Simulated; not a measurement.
# La2Cu2Si2, LDA with spin-orbit coupling: a self-consistent calculation at fixed positions

Program: an electronic-structure code (development build), plane waves with its own PAW datasets. The cell is strained, with displaced atoms. It was generated, and needn't be a real material.

## Input

Lengths are in Å, energies in eV and positions fractional. Keys for the starting density, mixing and convergence are left out.

```yaml
crystal:
  lattice:
    - [4.225131, -0.021877, 0.015557]
    - [-2.131511, 3.655202, 0.004141]
    - [0.029743, 0.026313, 8.098733]
  atoms:
    - { symbol: La, position: [0.00568, 0.037754, 0.004059] }
    - { symbol: La, position: [0.01294, 0.986398, 0.488252] }
    - { symbol: Cu, position: [0.338355, 0.677881, 0.24855] }
    - { symbol: Cu, position: [0.677248, 0.354627, 0.745289] }
    - { symbol: Si, position: [0.307848, 0.652585, 0.747622] }
    - { symbol: Si, position: [0.655032, 0.336496, 0.26238] }
kpoints:
  mp_grid: { grid: [5, 5, 3], shift: [0.5, 0.0, 0.5] }
magnetization:
  noncollinear: true
  spin_orbit: true
scf:
  occupations: { method: gaussian, width: 0.0467 }
hamiltonian:
  pseudopotentials: { kind: paw_fr }
  xc: lda
basis:
  ecutwfc: 420
```

## Result

- Free energy: -26495.3724 eV per cell, -4415.8954 eV per atom (its zero depends on the PAW datasets)
- Energy extrapolated to zero smearing: -26495.3705 eV per cell
- Valence electrons: 68
- k-points at the start of the run: 38
- Spin: spinor wavefunctions, with every site's spin moment under 0.01 μB

Electrons near each atom are the smooth valence density's integral over a sphere (radii in Å: La 1.40, Cu 1.40, Si 1.40). The spheres may overlap, only waves up to 11 Å⁻¹ are summed, and the values aren't ionic charges.

| Atom | Electrons |
|---|---|
| La 1 | 8.23 |
| La 2 | 8.28 |
| Cu 3 | 18.74 |
| Cu 4 | 18.70 |
| Si 5 | 3.42 |
| Si 6 | 3.49 |

Long-wave Fourier components of the smooth valence density, as the integral over the cell of the density times exp(-iG·r), in electrons:

| h k l | d, Å | Re | Im |
|---|---|---|---|
| 0 0 1 | 8.098 | -0.69 | -0.92 |
| 0 0 2 | 4.049 | -24.6 | -0.39 |
| 1 -1 0 | 3.672 | -6.52 | -0.80 |
| 0 1 0 | 3.644 | -7.94 | 0.81 |
| 1 0 0 | 3.639 | -6.19 | -0.08 |
| 1 -1 1 | 3.348 | 24.1 | 3.11 |
| 1 -1 -1 | 3.340 | -23.8 | 1.63 |
| 0 1 1 | 3.331 | 23.4 | -4.13 |
| 1 0 1 | 3.331 | -23.8 | 0.77 |
| 0 1 -1 | 3.315 | -23.1 | 2.27 |
| 1 0 -1 | 3.307 | 24.2 | -1.57 |
| 1 -1 2 | 2.724 | 20.5 | 1.69 |
| 1 0 2 | 2.720 | 21.1 | -0.20 |
| 0 1 2 | 2.718 | 21.5 | -1.12 |

This state isn't known to be the ground state.
